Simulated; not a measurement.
# Er2Se2F2, PBE: a self-consistent calculation at fixed positions

Program: an electronic-structure code (development build), plane waves with its own PAW datasets. The cell is disordered. It was generated, and needn't be a real material.

## Input

Lengths are in Å, energies in eV and positions fractional. Keys for the starting density, mixing and convergence are left out.

```yaml
crystal:
  lattice:
    - [5.379705, -1.889268, 0.399608]
    - [0.036689, 4.421515, 0.362833]
    - [0.733791, -0.053134, 5.268369]
  atoms:
    - { symbol: Er, position: [0.847569, 0.760396, 0.548265] }
    - { symbol: Er, position: [0.523841, 0.209411, 0.165908] }
    - { symbol: Se, position: [0.1592, 0.576291, 0.089052] }
    - { symbol: Se, position: [0.210961, 0.405108, 0.615012] }
    - { symbol: F, position: [0.49258, 0.192466, 0.68103] }
    - { symbol: F, position: [0.91171, 0.037406, 0.961042] }
kpoints:
  mp_grid: { grid: [4, 4, 4], shift: [0.0, 0.5, 0.0] }
magnetization:
  spin_polarized: false
scf:
  occupations: { method: fermi_dirac }
  lower_state_search: "off"
hamiltonian:
  pseudopotentials: { kind: paw }
  xc: pbe
basis:
  ecutwfc: 420
```

## Result

- Free energy: -36731.4883 eV per cell, -6121.9147 eV per atom (its zero depends on the PAW datasets)
- Energy extrapolated to zero smearing: -36730.9068 eV per cell
- Valence electrons: 90
- k-points at the start of the run: 32
- Spin: not polarised

Electrons near each atom are the smooth valence density's integral over a sphere (radii in Å: Er 1.40, Se 1.40, F 0.96). The spheres may overlap, only waves up to 11 Å⁻¹ are summed, and the values aren't ionic charges.

| Atom | Electrons |
|---|---|
| Er 1 | 19.90 |
| Er 2 | 19.89 |
| Se 3 | 14.96 |
| Se 4 | 14.99 |
| F 5 | 6.68 |
| F 6 | 6.66 |

Long-wave Fourier components of the smooth valence density, as its integral over the cell times exp(-iG·r), in electrons:

| h k l | d, Å | Re | Im |
|---|---|---|---|
| 1 0 0 | 5.267 | 2.32 | -4.25 |
| 0 0 1 | 5.153 | -3.44 | -1.28 |
| 1 0 1 | 4.220 | -6.91 | 3.06 |
| 0 1 0 | 4.164 | -8.41 | -7.94 |
| 1 -1 0 | 3.989 | 3.44 | -7.57 |
| 0 1 1 | 3.499 | -1.12 | -12.9 |
| 1 0 -1 | 3.311 | -5.72 | -18.0 |
| 1 -1 1 | 3.217 | -31.9 | 19.6 |
| 1 -1 -1 | 3.095 | -11.9 | -12.3 |
| 0 1 -1 | 3.029 | 9.04 | -10.8 |
| 1 1 0 | 2.833 | -18.1 | 46.7 |
| 1 1 1 | 2.762 | 25.6 | -5.28 |
| 2 -1 0 | 2.671 | 31.4 | 35.7 |
| 2 0 0 | 2.634 | 2.83 | 0.14 |

This state isn't known to be the ground state.
